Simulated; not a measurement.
# F6FeSn, r2SCAN: a self-consistent calculation at fixed positions

Program: an electronic-structure code (development build), plane waves with its own PAW datasets. The cell is strained, with displaced atoms. It was generated, and needn't be a real material.

## Input

Lengths are in Å, energies in eV and positions fractional. Keys for the starting density, mixing and convergence are left out.

```yaml
crystal:
  lattice:
    - [5.072787, 0.085811, 0.167439]
    - [-2.462079, 4.490397, -0.109843]
    - [-2.362685, 1.441363, 4.465526]
  atoms:
    - { symbol: F, position: [0.399786, 0.985349, 0.267919] }
    - { symbol: F, position: [0.994627, 0.176742, 0.255403] }
    - { symbol: F, position: [0.810814, 0.586861, 0.23702] }
    - { symbol: F, position: [0.575125, 0.009292, 0.728576] }
    - { symbol: F, position: [0.000535, 0.782005, 0.770375] }
    - { symbol: F, position: [0.197605, 0.429185, 0.748344] }
    - { symbol: Fe, position: [0.490067, 0.514707, 0.489451] }
    - { symbol: Sn, position: [0.995272, 0.986913, 0.992193] }
kpoints:
  mp_grid: { grid: [4, 4, 4], shift: [0.0, 0.0, 0.0] }
magnetization:
  spin_polarized: true
scf:
  occupations: { method: tetrahedron }
hamiltonian:
  pseudopotentials: { kind: paw }
  xc: r2scan
basis:
  ecutwfc: 500
```

## Result

- Free energy: -15384.0194 eV per cell, -1923.0024 eV per atom (its zero depends on the PAW datasets)
- Valence electrons: 72
- k-points at the start of the run: 36
- Spin: collinear
- Total spin moment of the cell: about 4.0 μB

Electrons near each atom are the smooth valence density's integral over a sphere (radii in Å: F 0.96, Fe 1.40, Sn 1.40). The spheres may overlap, only waves up to 11 Å⁻¹ are summed, and the values aren't ionic charges. The spin moments are the program's own, from other spheres that don't overlap.

| Atom | Electrons | Spin moment, μB |
|---|---|---|
| F 1 | 6.75 | 0.02 |
| F 2 | 6.73 | 0.02 |
| F 3 | 6.77 | 0.02 |
| F 4 | 6.72 | 0.01 |
| F 5 | 6.77 | 0.01 |
| F 6 | 6.72 | 0.03 |
| Fe 7 | 14.46 | 3.58 |
| Sn 8 | 12.96 | 0.00 |

Long-wave Fourier components of the smooth valence density, as its integral over the cell times exp(-iG·r), in electrons:

| h k l | d, Å | Re | Im |
|---|---|---|---|
| 0 0 1 | 4.550 | -3.32 | -0.43 |
| 1 0 0 | 4.328 | 3.42 | -1.27 |
| 0 1 0 | 4.318 | 2.72 | 3.30 |
| 1 -1 -1 | 4.077 | 4.71 | -1.64 |
| 1 -1 0 | 3.783 | 16.2 | 0.38 |
| 0 1 1 | 3.752 | 15.1 | 0.30 |
| 1 0 -1 | 3.662 | 18.1 | 1.17 |
| 1 0 1 | 2.786 | 24.5 | 1.73 |
| 0 1 -1 | 2.744 | 20.4 | 1.16 |
| 1 1 0 | 2.634 | 5.24 | 0.80 |
| 1 -1 -2 | 2.608 | 20.3 | -0.68 |
| 1 -2 -1 | 2.556 | 7.51 | 1.55 |
| 2 -1 -1 | 2.531 | 1.28 | -0.05 |
| 1 -1 1 | 2.382 | -6.59 | -4.80 |

This state isn't known to be the ground state.
